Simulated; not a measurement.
# Ba2B2O6Mg, a composed functional: a self-consistent calculation at fixed positions

Program: an electronic-structure code (development build), plane waves with its own PAW datasets. The cell is strained, with displaced atoms. It was generated, and needn't be a real material.

## Input

Lengths are in Å, energies in eV and positions fractional. Keys for the starting density, mixing and convergence are left out.

```yaml
crystal:
  lattice:
    - [2.58223, 4.503426, -0.141602]
    - [-2.86246, 4.665218, -0.014843]
    - [-0.037232, -3.149305, 5.490191]
  atoms:
    - { symbol: Ba, position: [0.227958, 0.225745, 0.689209] }
    - { symbol: Ba, position: [0.794515, 0.771175, 0.342352] }
    - { symbol: B, position: [0.413217, 0.413295, 0.241831] }
    - { symbol: B, position: [0.587314, 0.582, 0.7654] }
    - { symbol: O, position: [0.255497, 0.710977, 0.225078] }
    - { symbol: O, position: [0.265337, 0.259356, 0.233359] }
    - { symbol: O, position: [0.716516, 0.261067, 0.223415] }
    - { symbol: O, position: [0.737355, 0.286659, 0.782282] }
    - { symbol: O, position: [0.314223, 0.742405, 0.785521] }
    - { symbol: O, position: [0.748838, 0.719348, 0.765621] }
    - { symbol: Mg, position: [0.997038, 0.99777, 0.983189] }
kpoints:
  mp_grid: { grid: [4, 4, 4], shift: [0.0, 0.0, 0.0] }
magnetization:
  spin_polarized: false
scf:
  occupations: { method: fermi_dirac }
  lower_state_search: "off"
hamiltonian:
  pseudopotentials: { kind: paw }
  xc: { exchange: r2scan, correlation: pbe }
basis:
  ecutwfc: 500
```

## Result

- Free energy: -17596.1400 eV per cell, -1599.6491 eV per atom (its zero depends on the PAW datasets)
- Energy extrapolated to zero smearing: -17596.1400 eV per cell
- Valence electrons: 72
- k-points at the start of the run: 36
- Spin: not polarised

Electrons near each atom are the smooth valence density's integral over a sphere (radii in Å: Ba 1.40, B 1.15, O 0.95, Mg 1.40). The spheres may overlap, only waves up to 11 Å⁻¹ are summed, and the values aren't ionic charges.

| Atom | Electrons |
|---|---|
| Ba 1 | 7.41 |
| Ba 2 | 7.40 |
| B 3 | 4.99 |
| B 4 | 5.53 |
| O 5 | 5.86 |
| O 6 | 5.94 |
| O 7 | 5.88 |
| O 8 | 5.90 |
| O 9 | 6.02 |
| O 10 | 5.95 |
| Mg 11 | 9.48 |

Long-wave Fourier components of the smooth valence density, as the integral over the cell of the density times exp(-iG·r), in electrons:

| h k l | d, Å | Re | Im |
|---|---|---|---|
| 0 0 1 | 5.431 | 7.95 | 1.38 |
| 0 1 0 | 4.637 | 2.11 | -0.03 |
| 1 1 -1 | 4.448 | 3.00 | -0.61 |
| 1 0 0 | 4.317 | 3.00 | 0.35 |
| 0 1 -1 | 4.094 | 9.34 | -1.27 |
| 1 0 -1 | 4.076 | 9.41 | -0.26 |
| 1 1 0 | 3.929 | 9.84 | -0.15 |
| 0 1 1 | 3.144 | 1.61 | -0.12 |
| 1 1 -2 | 3.099 | 1.81 | -0.63 |
| 1 0 1 | 2.950 | 0.57 | -0.60 |
| 1 2 -1 | 2.733 | 6.49 | -2.01 |
| 1 0 -2 | 2.727 | 17.3 | -0.57 |
| 1 -1 0 | 2.716 | 6.36 | -0.80 |
| 0 0 2 | 2.715 | -22.8 | 2.93 |

This state isn't known to be the ground state.
